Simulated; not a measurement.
# Cl4Nb2Se4, a composed functional: a self-consistent calculation at fixed positions

Program: an electronic-structure code (development build), plane waves with its own PAW datasets. The cell is a known structure type with other elements put in, then strained and with its atoms displaced. It was generated, and needn't be a real material.

## Input

Lengths are in Å, energies in eV and positions fractional. Keys for the starting density, mixing and convergence are left out.

```yaml
crystal:
  lattice:
    - [6.472742, 0.097017, 0.027597]
    - [3.150673, -5.682603, 0.058357]
    - [2.452249, 0.087353, -6.443488]
  atoms:
    - { symbol: Cl, position: [0.449584, 0.570595, 0.232653] }
    - { symbol: Cl, position: [0.998623, 0.58179, 0.765539] }
    - { symbol: Cl, position: [0.591053, 0.41401, 0.759568] }
    - { symbol: Cl, position: [0.998759, 0.420002, 0.255195] }
    - { symbol: Nb, position: [0.080555, 0.788631, 0.007598] }
    - { symbol: Nb, position: [0.866555, 0.265102, 0.980929] }
    - { symbol: Se, position: [0.876933, 0.990645, 0.319491] }
    - { symbol: Se, position: [0.127182, 0.996874, 0.690808] }
    - { symbol: Se, position: [0.64456, 0.019822, 0.136471] }
    - { symbol: Se, position: [0.338077, 0.994964, 0.857424] }
kpoints:
  mp_grid: { grid: [4, 3, 3], shift: [0.5, 0.5, 0.5] }
magnetization:
  spin_polarized: false
scf:
  occupations: { method: gaussian, width: 0.1133 }
  lower_state_search: "off"
hamiltonian:
  pseudopotentials: { kind: paw }
  xc: { exchange: { b88: 0.39, slater: 0.61 }, correlation: lyp }
basis:
  ecutwfc: 420
```

## Result

- Free energy: -34718.1677 eV per cell, -3471.8168 eV per atom (its zero depends on the PAW datasets)
- Energy extrapolated to zero smearing: -34718.1677 eV per cell
- Valence electrons: 118
- k-points at the start of the run: 18
- Spin: not polarised

Electrons near each atom are the smooth valence density's integral over a sphere (radii in Å: Cl 1.28, Nb 1.40, Se 1.40). The spheres may overlap, only waves up to 11 Å⁻¹ are summed, and the values aren't ionic charges.

| Atom | Electrons |
|---|---|
| Cl 1 | 6.14 |
| Cl 2 | 6.18 |
| Cl 3 | 6.17 |
| Cl 4 | 6.12 |
| Nb 5 | 11.76 |
| Nb 6 | 11.51 |
| Se 7 | 15.33 |
| Se 8 | 15.63 |
| Se 9 | 15.36 |
| Se 10 | 15.47 |

Long-wave Fourier components of the smooth valence density, as its integral over the cell times exp(-iG·r), in electrons:

| h k l | d, Å | Re | Im |
|---|---|---|---|
| 0 0 1 | 6.453 | 30.4 | 1.44 |
| 0 1 0 | 5.729 | 37.4 | -0.94 |
| 1 0 0 | 5.406 | 20.8 | 2.95 |
| 1 1 0 | 5.306 | 20.5 | -0.59 |
| 1 0 1 | 5.011 | 26.5 | 3.52 |
| 1 1 1 | 4.881 | 29.2 | 1.02 |
| 0 1 -1 | 4.318 | 6.66 | -1.83 |
| 0 1 1 | 4.251 | 7.19 | -0.15 |
| 1 0 -1 | 3.612 | -29.5 | -0.04 |
| 1 1 -1 | 3.602 | -31.0 | -1.30 |
| 1 0 2 | 3.271 | 6.37 | 6.52 |
| 1 -1 0 | 3.264 | -7.53 | -5.91 |
| 0 0 2 | 3.227 | -20.6 | 2.54 |
| 1 1 2 | 3.220 | 9.16 | 2.10 |

This state isn't known to be the ground state.
